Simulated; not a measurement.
# Sm2N2, r2SCAN +U: a self-consistent calculation at fixed positions

Program: an electronic-structure code (development build), plane waves with its own PAW datasets. The cell is a known structure type with other elements put in, at an estimated volume. It was generated, and needn't be a real material.

## Input

Lengths are in Å, energies in eV and positions fractional. Keys for the starting density, mixing and convergence are left out.

```yaml
crystal:
  lattice:
    - [4.99715827, 2.49857913, 2.49857913]
    - [2.49857913, 4.99715827, 2.49857913]
    - [2.49857913, 2.49857913, 4.99715827]
  atoms:
    - { symbol: Sm, position: [0.0, 0.0, 0.0], spin: 5.0 }
    - { symbol: Sm, position: [0.5, 0.5, 0.5], spin: 5.0 }
    - { symbol: "N", position: [0.25, 0.25, 0.25] }
    - { symbol: "N", position: [0.75, 0.75, 0.75] }
kpoints:
  mp_grid: { grid: [6, 6, 6], shift: [0.0, 0.0, 0.0] }
magnetization:
  spin_polarized: true
scf:
  occupations: { method: fermi_dirac }
hamiltonian:
  pseudopotentials: { kind: paw }
  xc: r2scan
  hubbard:
    projectors: all-electron-ortho-atomic
    sites: [{ species: Sm, l: f, u_eff: 2.79 }]
basis:
  ecutwfc: 500
```

## Result

- Free energy: -17291.0076 eV per cell, -4322.7519 eV per atom (its zero depends on the PAW datasets)
- Energy extrapolated to zero smearing: -17291.0052 eV per cell
- Valence electrons: 42
- k-points at the start of the run: 112 (the crystal's symmetry wasn't imposed)
- Spin: collinear
- Total spin moment of the cell: about 10.0 μB

Electrons near each atom are the smooth valence density's integral over a sphere (radii in Å: Sm 1.40, N 1.02). The spheres may overlap, only waves up to 11 Å⁻¹ are summed, and the values aren't ionic charges. The spin moments are the program's own, from other spheres that don't overlap.

| Atom | Electrons | Spin moment, μB |
|---|---|---|
| Sm 1 | 13.73 | 4.98 |
| Sm 2 | 13.73 | 4.98 |
| N 3 | 4.86 | -0.17 |
| N 4 | 4.86 | -0.17 |

Long-wave Fourier components of the smooth valence density, as its integral over the cell times exp(-iG·r), in electrons:

| h k l | d, Å | Re | Im |
|---|---|---|---|
| 0 1 1 | 2.885 | 9.74 | 0.00 |
| 1 0 1 | 2.885 | 9.74 | 0.00 |
| 1 1 0 | 2.885 | 9.74 | 0.00 |
| 2 2 2 | 2.885 | 9.74 | 0.00 |
| 1 2 1 | 2.499 | 20.0 | 0.00 |
| 2 1 1 | 2.499 | 20.0 | 0.00 |
| 1 1 2 | 2.499 | 20.0 | 0.00 |
| 2 3 2 | 1.923 | -0.03 | 0.00 |
| 2 2 3 | 1.923 | 0.03 | 0.00 |
| 0 1 -1 | 1.767 | 10.9 | 0.00 |
| 1 -1 0 | 1.767 | 10.9 | 0.00 |
| 1 0 -1 | 1.767 | 10.9 | 0.00 |
| 2 3 3 | 1.767 | 10.9 | 0.00 |
| 3 3 2 | 1.767 | 10.9 | 0.00 |

This state isn't known to be the ground state. An open f shell has many self-consistent states, and a run often ends in a higher one.
